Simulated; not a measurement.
# Tb2As2O8, a composed functional: a self-consistent calculation at fixed positions

Program: an electronic-structure code (development build), plane waves with its own PAW datasets. The cell is a known structure type with other elements put in, at an estimated volume. It was generated, and needn't be a real material.

## Input

Lengths are in Å, energies in eV and positions fractional. Keys for the starting density, mixing and convergence are left out.

```yaml
crystal:
  lattice:
    - [-3.480798, 3.480798, 3.043721]
    - [3.480798, -3.480798, 3.043721]
    - [3.480798, 3.480798, -3.043721]
  atoms:
    - { symbol: Tb, position: [0.875, 0.125, 0.75] }
    - { symbol: Tb, position: [0.125, 0.875, 0.25] }
    - { symbol: As, position: [0.625, 0.375, 0.25] }
    - { symbol: As, position: [0.375, 0.625, 0.75] }
    - { symbol: O, position: [0.2939, 0.2175, 0.0764] }
    - { symbol: O, position: [0.2175, 0.6411, 0.9236] }
    - { symbol: O, position: [0.6411, 0.2175, 0.4236] }
    - { symbol: O, position: [0.2175, 0.2939, 0.5764] }
    - { symbol: O, position: [0.7061, 0.7825, 0.9236] }
    - { symbol: O, position: [0.7825, 0.7061, 0.4236] }
    - { symbol: O, position: [0.3589, 0.7825, 0.5764] }
    - { symbol: O, position: [0.7825, 0.3589, 0.0764] }
kpoints:
  mp_grid: { grid: [4, 4, 4], shift: [0.5, 0.5, 0.5] }
magnetization:
  spin_polarized: false
scf:
  occupations: { method: cold, width: 0.1997 }
  lower_state_search: "off"
hamiltonian:
  pseudopotentials: { kind: paw }
  xc: { exchange: { rpw86: 0.15, rpbe: 0.85 }, correlation: pbe }
basis:
  ecutwfc: 420
```

## Result

- Free energy: -34205.2075 eV per cell, -2850.4340 eV per atom (its zero depends on the PAW datasets)
- Energy extrapolated to zero smearing: -34205.1545 eV per cell
- Valence electrons: 116
- k-points at the start of the run: 11
- Spin: not polarised

Electrons near each atom are the smooth valence density's integral over a sphere (radii in Å: Tb 1.40, As 1.40, O 0.95). The spheres may overlap, only waves up to 11 Å⁻¹ are summed, and the values aren't ionic charges.

| Atom | Electrons |
|---|---|
| Tb 1 | 16.81 |
| Tb 2 | 16.81 |
| As 3 | 19.51 |
| As 4 | 19.51 |
| O 5 | 6.04 |
| O 6 | 6.04 |
| O 7 | 6.04 |
| O 8 | 6.04 |
| O 9 | 6.04 |
| O 10 | 6.04 |
| O 11 | 6.04 |
| O 12 | 6.04 |

Long-wave Fourier components of the smooth valence density, as its integral over the cell times exp(-iG·r), in electrons:

| h k l | d, Å | Re | Im |
|---|---|---|---|
| 1 0 -1 | 4.583 | -1.53 | 0.00 |
| 0 1 0 | 4.583 | -1.53 | 0.00 |
| 0 1 -1 | 4.583 | 1.53 | 0.00 |
| 1 0 0 | 4.583 | -1.53 | 0.00 |
| 1 -1 1 | 3.481 | -55.2 | 0.00 |
| 1 -1 -1 | 3.481 | 55.2 | 0.00 |
| 0 1 1 | 2.772 | -7.61 | 0.00 |
| 0 1 -2 | 2.772 | 7.61 | 0.00 |
| 1 0 1 | 2.772 | 7.61 | 0.00 |
| 1 0 -2 | 2.772 | 7.61 | 0.00 |
| 1 -2 0 | 2.772 | 7.61 | 0.00 |
| 1 -2 1 | 2.772 | 7.61 | 0.00 |
| 2 -1 0 | 2.772 | 7.61 | 0.00 |
| 2 -1 -1 | 2.772 | -7.61 | 0.00 |

A later search on this cell and these settings reached a state 11 meV per atom lower, so the state above isn't the ground state.
